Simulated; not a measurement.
# Cs2Cl4Ag2, PBE: a self-consistent calculation at fixed positions

Program: an electronic-structure code (development build), plane waves with its own PAW datasets. The cell is strained, with displaced atoms. It was generated, and needn't be a real material.

## Input

Lengths are in Å, energies in eV and positions fractional. Keys for the starting density, mixing and convergence are left out.

```yaml
crystal:
  lattice:
    - [4.323977, -0.021709, 0.113055]
    - [2.209636, -9.573493, -0.061187]
    - [-0.146954, -0.069712, -5.72674]
  atoms:
    - { symbol: Cs, position: [0.604016, 0.827042, 0.859958] }
    - { symbol: Cs, position: [0.484529, 0.184004, 0.258561] }
    - { symbol: Cl, position: [0.110403, 0.597221, 0.756064] }
    - { symbol: Cl, position: [0.727715, 0.432799, 0.198577] }
    - { symbol: Ag, position: [0.791492, 0.414781, 0.695021] }
    - { symbol: Ag, position: [0.233871, 0.543119, 0.204904] }
    - { symbol: Cl, position: [0.028768, 0.131109, 0.699082] }
    - { symbol: Cl, position: [0.066423, 0.885609, 0.211796] }
kpoints:
  mp_grid: { grid: [4, 2, 3], shift: [0.0, 0.5, 0.5] }
magnetization:
  spin_polarized: false
scf:
  occupations: { method: fermi_dirac }
  lower_state_search: "off"
hamiltonian:
  pseudopotentials: { kind: paw }
  xc: pbe
basis:
  ecutwfc: 420
```

## Result

- Free energy: -30848.1382 eV per cell, -3856.0173 eV per atom (its zero depends on the PAW datasets)
- Energy extrapolated to zero smearing: -30848.1382 eV per cell
- Valence electrons: 84
- k-points at the start of the run: 12
- Spin: not polarised

Electrons near each atom are the smooth valence density's integral over a sphere (radii in Å: Cs 1.40, Cl 1.28, Ag 1.40). The spheres may overlap, only waves up to 11 Å⁻¹ are summed, and the values aren't ionic charges.

| Atom | Electrons |
|---|---|
| Cs 1 | 6.76 |
| Cs 2 | 6.73 |
| Cl 3 | 6.25 |
| Cl 4 | 6.41 |
| Ag 5 | 17.86 |
| Ag 6 | 18.12 |
| Cl 7 | 6.18 |
| Cl 8 | 6.23 |

Long-wave Fourier components of the smooth valence density, as its integral over the cell times exp(-iG·r), in electrons:

| h k l | d, Å | Re | Im |
|---|---|---|---|
| 0 1 0 | 9.560 | -27.9 | -3.99 |
| 0 0 1 | 5.720 | 4.36 | -1.56 |
| 0 1 1 | 4.963 | 4.82 | 10.4 |
| 0 1 -1 | 4.855 | -4.88 | 7.70 |
| 0 2 0 | 4.780 | 20.0 | 5.26 |
| 1 1 0 | 4.223 | 8.68 | 0.42 |
| 1 0 0 | 4.203 | 9.34 | 0.83 |
| 0 2 1 | 3.713 | -7.60 | -7.04 |
| 0 2 -1 | 3.624 | 9.55 | 5.88 |
| 1 2 0 | 3.594 | -17.9 | -6.04 |
| 1 -1 0 | 3.558 | -15.9 | -1.71 |
| 1 0 -1 | 3.482 | 19.4 | -13.4 |
| 1 1 -1 | 3.474 | -29.4 | 12.2 |
| 1 1 1 | 3.326 | 25.0 | 3.08 |

This state isn't known to be the ground state.
